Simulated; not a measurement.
# Ba2Zr2F12, PBE: a self-consistent calculation at fixed positions

Program: an electronic-structure code (development build), plane waves with its own PAW datasets. The cell matches entry 1545777 of the Crystallography Open Database, at 1.025 times its volume per atom.

## Input

Lengths are in Å, energies in eV and positions fractional. Keys for the starting density, mixing and convergence are left out.

```yaml
crystal:
  lattice:
    - [3.872218, 5.725397, 0.0]
    - [3.872218, -5.725397, 0.0]
    - [0.0, 0.0, -5.556514]
  atoms:
    - { symbol: Ba, position: [0.25, 0.75, 0.5584] }
    - { symbol: Ba, position: [0.75, 0.25, 0.4416] }
    - { symbol: Zr, position: [0.25, 0.25, 0.0] }
    - { symbol: Zr, position: [0.75, 0.75, 0.0] }
    - { symbol: F, position: [0.43, 0.57, 0.847] }
    - { symbol: F, position: [0.07, 0.93, 0.847] }
    - { symbol: F, position: [0.57, 0.43, 0.153] }
    - { symbol: F, position: [0.93, 0.07, 0.153] }
    - { symbol: F, position: [0.677, 0.927, 0.753] }
    - { symbol: F, position: [0.823, 0.573, 0.753] }
    - { symbol: F, position: [0.927, 0.677, 0.247] }
    - { symbol: F, position: [0.573, 0.823, 0.247] }
    - { symbol: F, position: [0.323, 0.073, 0.247] }
    - { symbol: F, position: [0.177, 0.427, 0.247] }
    - { symbol: F, position: [0.073, 0.323, 0.753] }
    - { symbol: F, position: [0.427, 0.177, 0.753] }
kpoints:
  mp_grid: { grid: [3, 3, 3], shift: [0.0, 0.0, 0.5] }
magnetization:
  spin_polarized: false
scf:
  occupations: { method: fermi_dirac }
  lower_state_search: "off"
hamiltonian:
  pseudopotentials: { kind: paw }
  xc: pbe
basis:
  ecutwfc: 420
```

## Result

- Free energy: -29995.2206 eV per cell, -1874.7013 eV per atom (its zero depends on the PAW datasets)
- Energy extrapolated to zero smearing: -29995.2206 eV per cell
- Valence electrons: 128
- k-points at the start of the run: 8
- Spin: not polarised

Electrons near each atom are the smooth valence density's integral over a sphere (radii in Å: Ba 1.40, Zr 1.40, F 0.96). The spheres may overlap, only waves up to 11 Å⁻¹ are summed, and the values aren't ionic charges.

| Atom | Electrons |
|---|---|
| Ba 1 | 7.33 |
| Ba 2 | 7.33 |
| Zr 3 | 10.25 |
| Zr 4 | 10.25 |
| F 5 | 6.74 |
| F 6 | 6.74 |
| F 7 | 6.74 |
| F 8 | 6.74 |
| F 9 | 6.74 |
| F 10 | 6.74 |
| F 11 | 6.74 |
| F 12 | 6.74 |
| F 13 | 6.74 |
| F 14 | 6.74 |
| F 15 | 6.74 |
| F 16 | 6.74 |

Long-wave Fourier components of the smooth valence density, as its integral over the cell times exp(-iG·r), in electrons:

| h k l | d, Å | Re | Im |
|---|---|---|---|
| 1 -1 0 | 5.725 | 21.4 | 0.00 |
| 0 0 1 | 5.556 | 21.5 | 0.00 |
| 1 0 1 | 4.200 | 1.25 | 0.00 |
| 1 0 -1 | 4.200 | -1.25 | 0.00 |
| 0 1 1 | 4.200 | -1.25 | 0.00 |
| 0 1 -1 | 4.200 | 1.25 | 0.00 |
| 1 -1 1 | 3.987 | 33.5 | 0.00 |
| 1 -1 -1 | 3.987 | 33.5 | 0.00 |
| 1 1 0 | 3.872 | -19.0 | 0.00 |
| 2 0 0 | 3.208 | -5.63 | 0.00 |
| 0 2 0 | 3.208 | -5.63 | 0.00 |
| 1 1 1 | 3.177 | -7.14 | 0.00 |
| 1 1 -1 | 3.177 | -7.14 | 0.00 |
| 2 -1 1 | 2.915 | 5.01 | 0.00 |

This state isn't known to be the ground state.
